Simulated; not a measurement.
# Sr2V2O4, PBE: a self-consistent calculation at fixed positions

Program: an electronic-structure code (development build), plane waves with its own PAW datasets. The cell is a known structure type with other elements put in, at an estimated volume. It was generated, and needn't be a real material.

## Input

Lengths are in Å, energies in eV and positions fractional. Keys for the starting density, mixing and convergence are left out.

```yaml
crystal:
  lattice:
    - [4.04201, 4.04201, 0.0]
    - [4.04201, -4.04201, 0.0]
    - [0.0, 0.0, 3.519161]
  atoms:
    - { symbol: Sr, position: [0.0, 0.5, 0.5] }
    - { symbol: Sr, position: [0.5, 0.0, 0.5] }
    - { symbol: V, position: [0.0, 0.0, 0.0], spin: 2.0 }
    - { symbol: V, position: [0.5, 0.5, 0.0], spin: 2.0 }
    - { symbol: O, position: [0.25, 0.25, 0.0] }
    - { symbol: O, position: [0.75, 0.75, 0.0] }
    - { symbol: O, position: [0.25, 0.75, 0.0] }
    - { symbol: O, position: [0.75, 0.25, 0.0] }
kpoints:
  mp_grid: { grid: [3, 3, 5], shift: [0.5, 0.5, 0.0] }
magnetization:
  spin_polarized: true
scf:
  occupations: { method: fermi_dirac }
hamiltonian:
  pseudopotentials: { kind: paw }
  xc: pbe
basis:
  ecutwfc: 420
```

## Result

- Free energy: -15191.3774 eV per cell, -1898.9222 eV per atom (its zero depends on the PAW datasets)
- Energy extrapolated to zero smearing: -15191.2919 eV per cell
- Valence electrons: 70
- k-points at the start of the run: 9
- Spin: collinear
- Total spin moment of the cell: about 3.2 μB

Electrons near each atom are the smooth valence density's integral over a sphere (radii in Å: Sr 1.40, V 1.40, O 0.95). The spheres may overlap, only waves up to 11 Å⁻¹ are summed, and the values aren't ionic charges. The spin moments are the program's own, from other spheres that don't overlap.

| Atom | Electrons | Spin moment, μB |
|---|---|---|
| Sr 1 | 8.12 | 0.01 |
| Sr 2 | 8.12 | 0.01 |
| V 3 | 12.43 | 1.18 |
| V 4 | 12.43 | 1.18 |
| O 5 | 5.67 | -0.03 |
| O 6 | 5.67 | -0.03 |
| O 7 | 5.67 | -0.03 |
| O 8 | 5.67 | -0.03 |

Long-wave Fourier components of the smooth valence density, as its integral over the cell times exp(-iG·r), in electrons:

| h k l | d, Å | Re | Im |
|---|---|---|---|
| 1 1 0 | 4.042 | 7.34 | 0.00 |
| 1 -1 0 | 4.042 | 7.34 | 0.00 |
| 0 0 1 | 3.519 | 26.7 | 0.00 |
| 0 2 0 | 2.858 | 7.43 | 0.00 |
| 2 0 0 | 2.858 | 7.43 | 0.00 |
| 1 1 1 | 2.654 | 22.9 | 0.00 |
| 1 1 -1 | 2.654 | 22.9 | 0.00 |
| 1 -1 1 | 2.654 | 22.9 | 0.00 |
| 1 -1 -1 | 2.654 | 22.9 | 0.00 |
| 0 2 1 | 2.219 | -6.88 | 0.00 |
| 0 2 -1 | 2.219 | -6.88 | 0.00 |
| 2 0 1 | 2.219 | -6.88 | 0.00 |
| 2 0 -1 | 2.219 | -6.88 | 0.00 |
| 2 2 0 | 2.021 | 28.7 | 0.00 |

This state isn't known to be the ground state.
